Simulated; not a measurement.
# Sr3Te3IPEu2, a composed functional: a self-consistent calculation at fixed positions

Program: an electronic-structure code (development build), plane waves with its own PAW datasets. The cell is a stack of two films. It was generated, and needn't be a real material.

## Input

Lengths are in Å, energies in eV and positions fractional. Keys for the starting density, mixing and convergence are left out.

```yaml
crystal:
  lattice:
    - [4.623188, 0.009376, -0.001871]
    - [2.303473, -3.985829, 0.006452]
    - [-0.008073, -0.036814, 19.964665]
  atoms:
    - { symbol: Sr, position: [0.519752, 0.915785, 0.148347] }
    - { symbol: Sr, position: [0.843271, 0.250053, 0.346629] }
    - { symbol: Sr, position: [0.186601, 0.584744, 0.542731] }
    - { symbol: Te, position: [0.862522, 0.24392, 0.049243] }
    - { symbol: Te, position: [0.204591, 0.580788, 0.246028] }
    - { symbol: Te, position: [0.514199, 0.922463, 0.4432] }
    - { symbol: I, position: [0.756039, 0.812068, 0.671461] }
    - { symbol: P, position: [0.094383, 0.127214, 0.861522] }
    - { symbol: Eu, position: [0.753994, 0.797967, 0.938221] }
    - { symbol: Eu, position: [0.423464, 0.461911, 0.78813] }
kpoints:
  mp_grid: { grid: [5, 5, 1], shift: [0.0, 0.0, 0.5] }
magnetization:
  spin_polarized: false
scf:
  occupations: { method: fermi_dirac }
  lower_state_search: "off"
hamiltonian:
  pseudopotentials: { kind: paw }
  xc: { exchange: { pbe: 0.66, b88: 0.34 }, correlation: pbesol }
basis:
  ecutwfc: 420
```

## Result

- Free energy: -57527.3292 eV per cell, -5752.7329 eV per atom (its zero depends on the PAW datasets)
- Energy extrapolated to zero smearing: -57526.4141 eV per cell
- Valence electrons: 134
- k-points at the start of the run: 13
- Spin: not polarised

Electrons near each atom are the smooth valence density's integral over a sphere (radii in Å: Sr 1.40, Te 1.40, I 1.40, P 1.39, Eu 1.40). The spheres may overlap, only waves up to 11 Å⁻¹ are summed, and the values aren't ionic charges.

| Atom | Electrons |
|---|---|
| Sr 1 | 8.02 |
| Sr 2 | 8.02 |
| Sr 3 | 8.01 |
| Te 4 | 14.22 |
| Te 5 | 14.25 |
| Te 6 | 14.24 |
| I 7 | 15.14 |
| P 8 | 4.42 |
| Eu 9 | 14.67 |
| Eu 10 | 14.70 |

Long-wave Fourier components of the smooth valence density, as its integral over the cell times exp(-iG·r), in electrons:

| h k l | d, Å | Re | Im |
|---|---|---|---|
| 0 0 1 | 19.965 | 6.19 | 1.68 |
| 0 0 2 | 9.982 | -1.76 | 5.23 |
| 0 0 3 | 6.655 | 2.64 | -5.44 |
| 0 0 4 | 4.991 | 10.2 | 8.76 |
| 1 0 0 | 4.008 | -8.31 | 16.1 |
| 1 1 0 | 3.993 | -11.8 | 13.7 |
| 0 0 5 | 3.993 | -0.26 | -14.0 |
| 0 1 0 | 3.990 | -0.59 | 17.4 |
| 1 0 -1 | 3.931 | 20.1 | 19.3 |
| 1 0 1 | 3.927 | -1.20 | 6.21 |
| 1 1 1 | 3.917 | -0.63 | -12.7 |
| 0 1 1 | 3.916 | -11.0 | -13.8 |
| 1 1 -1 | 3.915 | 19.1 | -0.37 |
| 0 1 -1 | 3.910 | 7.51 | -7.52 |

This state isn't known to be the ground state.
